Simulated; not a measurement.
# Mo2TaCdN2, a composed functional: a self-consistent calculation at fixed positions

Program: an electronic-structure code (development build), plane waves with its own PAW datasets. The cell is a crystal's, with a point defect. It was generated, and needn't be a real material.

## Input

Lengths are in Å, energies in eV and positions fractional. Keys for the starting density, mixing and convergence are left out.

```yaml
crystal:
  lattice:
    - [3.002122, 0.005271, 0.004989]
    - [0.005271, 3.062025, -0.013709]
    - [0.01263, -0.034707, 7.783042]
  atoms:
    - { symbol: Mo, position: [0.039882, 0.476754, 0.893343] }
    - { symbol: Mo, position: [0.535619, 0.990934, 0.084345] }
    - { symbol: Ta, position: [0.978635, 0.44848, 0.334676] }
    - { symbol: Cd, position: [0.477275, 0.015488, 0.662127] }
    - { symbol: "N", position: [0.03028, 0.522675, 0.616437] }
    - { symbol: "N", position: [0.467256, 0.025126, 0.397821] }
kpoints:
  mp_grid: { grid: [6, 6, 3], shift: [0.5, 0.0, 0.0] }
magnetization:
  spin_polarized: false
scf:
  occupations: { method: gaussian, width: 0.0118 }
  lower_state_search: "off"
hamiltonian:
  pseudopotentials: { kind: paw }
  xc: { exchange: { b88: 0.79, slater: 0.21 }, correlation: pbe }
basis:
  ecutwfc: 420
```

## Result

- Free energy: -28750.2402 eV per cell, -4791.7067 eV per atom (its zero depends on the PAW datasets)
- Energy extrapolated to zero smearing: -28750.2400 eV per cell
- Valence electrons: 71
- k-points at the start of the run: 54
- Spin: not polarised

Electrons near each atom are the smooth valence density's integral over a sphere (radii in Å: Mo 1.40, Ta 1.40, Cd 1.40, N 1.02). The spheres may overlap, only waves up to 11 Å⁻¹ are summed, and the values aren't ionic charges.

| Atom | Electrons |
|---|---|
| Mo 1 | 13.08 |
| Mo 2 | 13.05 |
| Ta 3 | 11.64 |
| Cd 4 | 19.60 |
| N 5 | 5.02 |
| N 6 | 5.09 |

Long-wave Fourier components of the smooth valence density, as its integral over the cell times exp(-iG·r), in electrons:

| h k l | d, Å | Re | Im |
|---|---|---|---|
| 0 0 1 | 7.783 | -1.99 | 7.72 |
| 0 0 2 | 3.891 | -2.51 | -5.80 |
| 0 1 0 | 3.062 | 7.26 | -4.26 |
| 1 0 0 | 3.002 | -6.84 | -2.57 |
| 0 1 -1 | 2.858 | -2.94 | -2.58 |
| 0 1 1 | 2.841 | -3.73 | 5.05 |
| 1 0 1 | 2.804 | 7.37 | -2.66 |
| 1 0 -1 | 2.798 | -0.97 | 5.69 |
| 0 0 3 | 2.594 | 17.3 | -0.07 |
| 0 1 -2 | 2.417 | -3.18 | 20.7 |
| 0 1 2 | 2.396 | 1.47 | -18.2 |
| 1 0 2 | 2.381 | 1.36 | 19.6 |
| 1 0 -2 | 2.373 | 0.20 | -18.6 |
| 1 1 0 | 2.147 | -27.9 | -0.22 |

This state isn't known to be the ground state.
